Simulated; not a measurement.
# FeCr, PBE: a self-consistent calculation at fixed positions

Program: an electronic-structure code (development build), plane waves with its own PAW datasets. The cell is a known structure type with other elements put in, at an estimated volume, with no exact symmetry. It was generated, and needn't be a real material.

## Input

Lengths are in Å, energies in eV and positions fractional. Keys for the starting density, mixing and convergence are left out.

```yaml
crystal:
  lattice:
    - [3.62440409, 1.82781525, 1.89208007]
    - [1.83751245, 3.69661911, 1.81348971]
    - [1.77209123, 1.82034056, 3.70025272]
  atoms:
    - { symbol: Fe, position: [0.006893241, 0.982277255, 0.985190428], spin: 3.17, spin_axis: [0.0, 0.0, 1.0] }
    - { symbol: Cr, position: [0.548727786, 0.444429715, 0.499792574], spin: 2.38, spin_axis: [0.98188, 0.0, -0.18949] }
kpoints:
  mp_grid: { grid: [8, 8, 8], shift: [0.5, 0.5, 0.0] }
magnetization:
  noncollinear: true
  spin_orbit: false
scf:
  occupations: { method: fermi_dirac, width: 0.0589 }
hamiltonian:
  pseudopotentials: { kind: paw }
  xc: pbe
basis:
  ecutwfc: 420
```

## Result

The moments were held by a constraint that the input above leaves out: spin_locking {"lock_directions": true}.

- Free energy: -7857.6261 eV per cell, -3928.8131 eV per atom (its zero depends on the PAW datasets)
- Energy extrapolated to zero smearing: -7857.6078 eV per cell
- Valence electrons: 30
- k-points at the start of the run: 256
- Spin: spinor wavefunctions
- Total spin moment of the cell: about (0.1, 0.0, 1.5) μB

Electrons near each atom are the smooth valence density's integral over a sphere (radii in Å: Fe 1.40, Cr 1.40). The spheres may overlap, only waves up to 11 Å⁻¹ are summed, and the values aren't ionic charges. The spin moments are the program's own, under a smooth weight round each atom that overlaps its neighbours', so an atom can show some of a neighbour's spin and they needn't add up to the total.

| Atom | Electrons | Spin moment (x, y, z), μB |
|---|---|---|
| Fe 1 | 15.87 | 0.00, 0.00, 1.52 |
| Cr 2 | 13.66 | 0.11, 0.00, -0.02 |

Long-wave Fourier components of the smooth valence density, as its integral over the cell times exp(-iG·r), in electrons:

| h k l | d, Å | Re | Im |
|---|---|---|---|
| 1 1 1 | 4.231 | 1.92 | 1.65 |
| 0 1 0 | 2.249 | 2.31 | -1.49 |
| 0 0 1 | 2.245 | 1.88 | 0.86 |
| 1 0 0 | 2.185 | 2.24 | 1.78 |
| 1 1 0 | 2.152 | 16.0 | 0.91 |
| 1 0 1 | 2.141 | 15.6 | -1.66 |
| 2 2 2 | 2.115 | 15.3 | 3.40 |
| 0 1 1 | 2.097 | 15.0 | 4.12 |
| 1 2 1 | 1.860 | 13.0 | 4.39 |
| 1 1 2 | 1.848 | 13.4 | 2.20 |
| 2 1 1 | 1.816 | 13.1 | -0.62 |
| 2 2 1 | 1.702 | 1.44 | 1.14 |
| 2 1 2 | 1.690 | 1.62 | 2.82 |
| 1 2 2 | 1.673 | 1.53 | 0.45 |
